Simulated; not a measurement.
# Ca2H2Ga2, r2SCAN: a self-consistent calculation at fixed positions

Program: an electronic-structure code (development build), plane waves with its own PAW datasets. The cell is a known structure type with other elements put in, at an estimated volume, with no exact symmetry. It was generated, and needn't be a real material.

## Input

Lengths are in Å, energies in eV and positions fractional. Keys for the starting density, mixing and convergence are left out.

```yaml
crystal:
  lattice:
    - [3.5861538, 0.04107222, -0.03420459]
    - [0.04107222, 3.55714051, 0.0551776]
    - [-0.06093889, 0.09830615, 6.32568841]
  atoms:
    - { symbol: Ca, position: [0.053246, 0.48188, 0.179173] }
    - { symbol: Ca, position: [0.541815, 0.927096, 0.886236] }
    - { symbol: H, position: [0.005898, 0.969643, 0.00301] }
    - { symbol: H, position: [0.507495, 0.501615, 0.958344] }
    - { symbol: Ga, position: [0.962331, 0.461512, 0.693184] }
    - { symbol: Ga, position: [0.470452, 0.98085, 0.291397] }
kpoints:
  mp_grid: { grid: [5, 5, 3], shift: [0.5, 0.0, 0.0] }
magnetization:
  spin_polarized: false
scf:
  occupations: { method: fermi_dirac }
  lower_state_search: "off"
hamiltonian:
  pseudopotentials: { kind: paw }
  xc: r2scan
basis:
  ecutwfc: 500
```

## Result

- Free energy: -11251.7879 eV per cell, -1875.2980 eV per atom (its zero depends on the PAW datasets)
- Energy extrapolated to zero smearing: -11251.7468 eV per cell
- Valence electrons: 48
- k-points at the start of the run: 38
- Spin: not polarised

Electrons near each atom are the smooth valence density's integral over a sphere (radii in Å: Ca 1.40, H 0.66, Ga 1.40). The spheres may overlap, only waves up to 11 Å⁻¹ are summed, and the values aren't ionic charges.

| Atom | Electrons |
|---|---|
| Ca 1 | 9.00 |
| Ca 2 | 9.28 |
| H 3 | 0.76 |
| H 4 | 0.80 |
| Ga 5 | 11.89 |
| Ga 6 | 12.16 |

Long-wave Fourier components of the smooth valence density, as its integral over the cell times exp(-iG·r), in electrons:

| h k l | d, Å | Re | Im |
|---|---|---|---|
| 0 0 1 | 6.322 | 4.82 | -2.24 |
| 1 0 0 | 3.585 | -0.32 | 0.05 |
| 0 1 0 | 3.555 | -0.38 | 1.12 |
| 0 0 2 | 3.161 | -16.5 | 0.15 |
| 1 0 -1 | 3.145 | 3.79 | -8.37 |
| 0 1 1 | 3.141 | 3.12 | -6.57 |
| 1 0 1 | 3.092 | -9.11 | 8.36 |
| 0 1 -1 | 3.058 | 1.36 | 11.1 |
| 1 1 0 | 2.554 | -23.2 | -6.09 |
| 1 -1 0 | 2.495 | -22.6 | 4.40 |
| 0 1 2 | 2.400 | -1.56 | 17.4 |
| 1 0 -2 | 2.395 | -1.91 | 17.8 |
| 1 1 1 | 2.376 | 2.77 | 3.58 |
| 1 1 -1 | 2.361 | -2.24 | -0.18 |

This state isn't known to be the ground state.
